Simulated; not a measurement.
# TlClO4, LDA: a self-consistent calculation at fixed positions

Program: an electronic-structure code (development build), plane waves with its own PAW datasets. The cell is a slab in vacuum. It was generated, and needn't be a real material.

## Input

Lengths are in Å, energies in eV and positions fractional. Keys for the starting density, mixing and convergence are left out.

```yaml
crystal:
  lattice:
    - [5.465767, 0.0, 0.0]
    - [-2.739501, -4.744383, 0.0]
    - [0.0, 0.0, 19.82006724]
  atoms:
    - { symbol: Tl, position: [0.564914, 0.434838, 0.42885828] }
    - { symbol: Cl, position: [0.22423, 0.775115, 0.53921216] }
    - { symbol: O, position: [0.401902, 0.118005, 0.57114172] }
    - { symbol: O, position: [0.398885, 0.60252, 0.56824881] }
    - { symbol: O, position: [0.238995, 0.777523, 0.45246922] }
    - { symbol: O, position: [0.880475, 0.593628, 0.56728914] }
kpoints:
  mp_grid: { grid: [4, 4, 1], shift: [0.0, 0.5, 0.0] }
magnetization:
  spin_polarized: false
scf:
  occupations: { method: fermi_dirac }
  lower_state_search: "off"
hamiltonian:
  pseudopotentials: { kind: paw }
  xc: lda
efield:
  axis: 3
  dipole_correction: true
basis:
  ecutwfc: 420
```

## Result

- Free energy: -14397.2488 eV per cell, -2399.5415 eV per atom (its zero depends on the PAW datasets)
- Energy extrapolated to zero smearing: -14397.2442 eV per cell
- Valence electrons: 44
- k-points at the start of the run: 8
- Spin: not polarised

Electrons near each atom are the smooth valence density's integral over a sphere (radii in Å: Tl 1.40, Cl 1.28, O 0.95). The spheres may overlap, only waves up to 11 Å⁻¹ are summed, and the values aren't ionic charges.

| Atom | Electrons |
|---|---|
| Tl 1 | 11.04 |
| Cl 2 | 7.09 |
| O 3 | 5.38 |
| O 4 | 5.39 |
| O 5 | 5.50 |
| O 6 | 5.41 |

Long-wave Fourier components of the smooth valence density, as its integral over the cell times exp(-iG·r), in electrons:

| h k l | d, Å | Re | Im |
|---|---|---|---|
| 0 0 1 | 19.820 | -40.1 | 2.08 |
| 0 0 2 | 9.910 | 29.4 | -3.86 |
| 0 0 3 | 6.607 | -14.9 | 5.03 |
| 0 0 4 | 4.955 | 0.02 | -5.28 |
| 0 1 0 | 4.744 | -11.9 | 8.77 |
| 1 -1 0 | 4.739 | -4.01 | -15.0 |
| 1 0 0 | 4.733 | -12.4 | -8.89 |
| 0 1 1 | 4.614 | 8.39 | -6.60 |
| 0 1 -1 | 4.614 | 12.7 | -10.4 |
| 1 -1 1 | 4.609 | 3.29 | 10.9 |
| 1 -1 -1 | 4.609 | 5.04 | 16.3 |
| 1 0 1 | 4.604 | 13.3 | 10.4 |
| 1 0 -1 | 4.604 | 8.66 | 6.65 |
| 0 1 2 | 4.279 | -3.27 | 4.49 |

This state isn't known to be the ground state.
